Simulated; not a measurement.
# Sb2Fe2F4S4, r2SCAN: a self-consistent calculation at fixed positions

Program: an electronic-structure code (development build), plane waves with its own PAW datasets. The cell is a known structure type with other elements put in, then strained and with its atoms displaced. It was generated, and needn't be a real material.

## Input

Lengths are in Å, energies in eV and positions fractional. Keys for the starting density, mixing and convergence are left out.

```yaml
crystal:
  lattice:
    - [0.086057, 5.550798, 0.066151]
    - [6.557914, -2.672064, -0.081374]
    - [1.507192, -0.048282, -5.694246]
  atoms:
    - { symbol: Sb, position: [0.19742, 0.003506, 0.747717] }
    - { symbol: Sb, position: [0.843599, 0.032787, 0.257382] }
    - { symbol: Fe, position: [0.514604, 0.511541, 0.994387] }
    - { symbol: Fe, position: [0.018687, 0.527525, 0.505068] }
    - { symbol: F, position: [0.754934, 0.366174, 0.82951] }
    - { symbol: F, position: [0.403557, 0.642825, 0.679067] }
    - { symbol: F, position: [0.217687, 0.61844, 0.170748] }
    - { symbol: F, position: [0.649647, 0.357543, 0.305557] }
    - { symbol: S, position: [0.199271, 0.191308, 0.025463] }
    - { symbol: S, position: [0.000497, 0.797354, 0.473362] }
    - { symbol: S, position: [0.821478, 0.811738, 0.960386] }
    - { symbol: S, position: [0.015964, 0.179245, 0.531883] }
kpoints:
  mp_grid: { grid: [4, 3, 3], shift: [0.5, 0.0, 0.0] }
magnetization:
  spin_polarized: false
scf:
  occupations: { method: methfessel_paxton, width: 0.0404 }
  lower_state_search: "off"
hamiltonian:
  pseudopotentials: { kind: paw }
  xc: r2scan
basis:
  ecutwfc: 500
```

## Result

- Free energy: -28823.8252 eV per cell, -2401.9854 eV per atom (its zero depends on the PAW datasets)
- Energy extrapolated to zero smearing: -28823.8251 eV per cell
- Valence electrons: 114
- k-points at the start of the run: 18
- Spin: not polarised

Electrons near each atom are the smooth valence density's integral over a sphere (radii in Å: Sb 1.40, Fe 1.40, F 0.96, S 1.32). The spheres may overlap, only waves up to 11 Å⁻¹ are summed, and the values aren't ionic charges.

| Atom | Electrons |
|---|---|
| Sb 1 | 13.72 |
| Sb 2 | 13.64 |
| Fe 3 | 15.47 |
| Fe 4 | 15.67 |
| F 5 | 6.64 |
| F 6 | 6.65 |
| F 7 | 6.64 |
| F 8 | 6.64 |
| S 9 | 5.76 |
| S 10 | 5.98 |
| S 11 | 5.66 |
| S 12 | 6.02 |

Long-wave Fourier components of the smooth valence density, as its integral over the cell times exp(-iG·r), in electrons:

| h k l | d, Å | Re | Im |
|---|---|---|---|
| 0 1 0 | 6.366 | -13.8 | 0.45 |
| 0 0 1 | 5.682 | 0.46 | 1.28 |
| 1 0 0 | 5.155 | 15.2 | -0.70 |
| 1 -1 0 | 5.019 | 9.52 | -2.32 |
| 0 1 1 | 4.933 | -5.69 | -2.03 |
| 1 -1 -1 | 4.022 | 11.3 | -3.06 |
| 1 0 1 | 3.987 | -11.6 | -1.75 |
| 0 1 -1 | 3.774 | 1.38 | -2.28 |
| 1 0 -1 | 3.668 | -39.1 | 6.45 |
| 1 -1 1 | 3.546 | 37.0 | 1.71 |
| 1 1 0 | 3.432 | 26.2 | -1.53 |
| 1 -2 0 | 3.313 | 23.7 | 1.74 |
| 1 1 1 | 3.234 | 40.0 | -7.18 |
| 1 -2 -1 | 3.183 | -40.1 | -4.29 |

This state isn't known to be the ground state.
